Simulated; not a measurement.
# V2O6Mn2, PBE +U: a self-consistent calculation at fixed positions

Program: an electronic-structure code (development build), plane waves with its own PAW datasets. The cell is a known structure type with other elements put in, at an estimated volume. It was generated, and needn't be a real material.

## Input

Lengths are in Å, energies in eV and positions fractional. Keys for the starting density, mixing and convergence are left out.

```yaml
crystal:
  lattice:
    - [2.46521673, 4.26987822, 0.0]
    - [-2.46521673, 4.26987822, 0.0]
    - [0.0, -2.84658581, 4.66120525]
  atoms:
    - { symbol: V, position: [0.14183, 0.14183, 0.42549], spin: 2.0 }
    - { symbol: V, position: [0.85817, 0.85817, 0.57451], spin: 2.0 }
    - { symbol: O, position: [0.44695, 0.71405, 0.2295] }
    - { symbol: O, position: [0.0685, 0.44695, 0.2295] }
    - { symbol: O, position: [0.71405, 0.0685, 0.2295] }
    - { symbol: O, position: [0.55305, 0.28595, 0.7705] }
    - { symbol: O, position: [0.9315, 0.55305, 0.7705] }
    - { symbol: O, position: [0.28595, 0.9315, 0.7705] }
    - { symbol: Mn, position: [0.35471, 0.35471, 0.06413], spin: 4.5 }
    - { symbol: Mn, position: [0.64529, 0.64529, 0.93587], spin: 4.5 }
kpoints:
  mp_grid: { grid: [5, 5, 4], shift: [0.5, 0.5, 0.0] }
magnetization:
  spin_polarized: true
  magnetic_field: 195.31
scf:
  occupations: { method: fermi_dirac, width: 0.0242 }
hamiltonian:
  pseudopotentials: { kind: paw }
  xc: pbe
  hubbard:
    projectors: all-electron-ortho-atomic
    sites:
      - { species: Mn, l: d, u_eff: 3.43 }
      - { species: V, l: d, u_eff: 4.45 }
basis:
  ecutwfc: 420
```

## Result

- Free energy: -17020.6249 eV per cell, -1702.0625 eV per atom (its zero depends on the PAW datasets)
- Energy extrapolated to zero smearing: -17020.6249 eV per cell
- Valence electrons: 92
- k-points at the start of the run: 51
- Spin: collinear
- Total spin moment of the cell: about 12.0 μB

Electrons near each atom are the smooth valence density's integral over a sphere (radii in Å: V 1.40, O 0.95, Mn 1.40). The spheres may overlap, only waves up to 11 Å⁻¹ are summed, and the values aren't ionic charges. The spin moments are the program's own, from other spheres that don't overlap.

| Atom | Electrons | Spin moment, μB |
|---|---|---|
| V 1 | 12.42 | 2.07 |
| V 2 | 12.42 | 2.07 |
| O 3 | 5.80 | -0.04 |
| O 4 | 5.80 | -0.04 |
| O 5 | 5.80 | -0.04 |
| O 6 | 5.80 | -0.04 |
| O 7 | 5.80 | -0.04 |
| O 8 | 5.80 | -0.04 |
| Mn 9 | 16.09 | 2.73 |
| Mn 10 | 16.09 | 2.73 |

Long-wave Fourier components of the smooth valence density, as the integral over the cell of the density times exp(-iG·r), in electrons:

| h k l | d, Å | Re | Im |
|---|---|---|---|
| 0 0 1 | 4.661 | 8.32 | 0.00 |
| 0 1 0 | 4.084 | -4.71 | 0.00 |
| 1 0 0 | 4.084 | -4.71 | 0.00 |
| 1 1 -1 | 4.084 | -4.71 | 0.00 |
| 1 1 0 | 3.644 | -12.2 | 0.00 |
| 0 1 -1 | 3.644 | -12.2 | 0.00 |
| 1 0 -1 | 3.644 | -12.2 | 0.00 |
| 0 1 1 | 2.705 | -29.1 | 0.00 |
| 1 0 1 | 2.705 | -29.1 | 0.00 |
| 1 1 -2 | 2.705 | -29.1 | 0.00 |
| 1 2 -1 | 2.465 | 21.1 | 0.00 |
| 1 -1 0 | 2.465 | 21.1 | 0.00 |
| 2 1 -1 | 2.465 | 21.1 | 0.00 |
| 0 1 -2 | 2.340 | 0.47 | 0.00 |

This state isn't known to be the ground state.
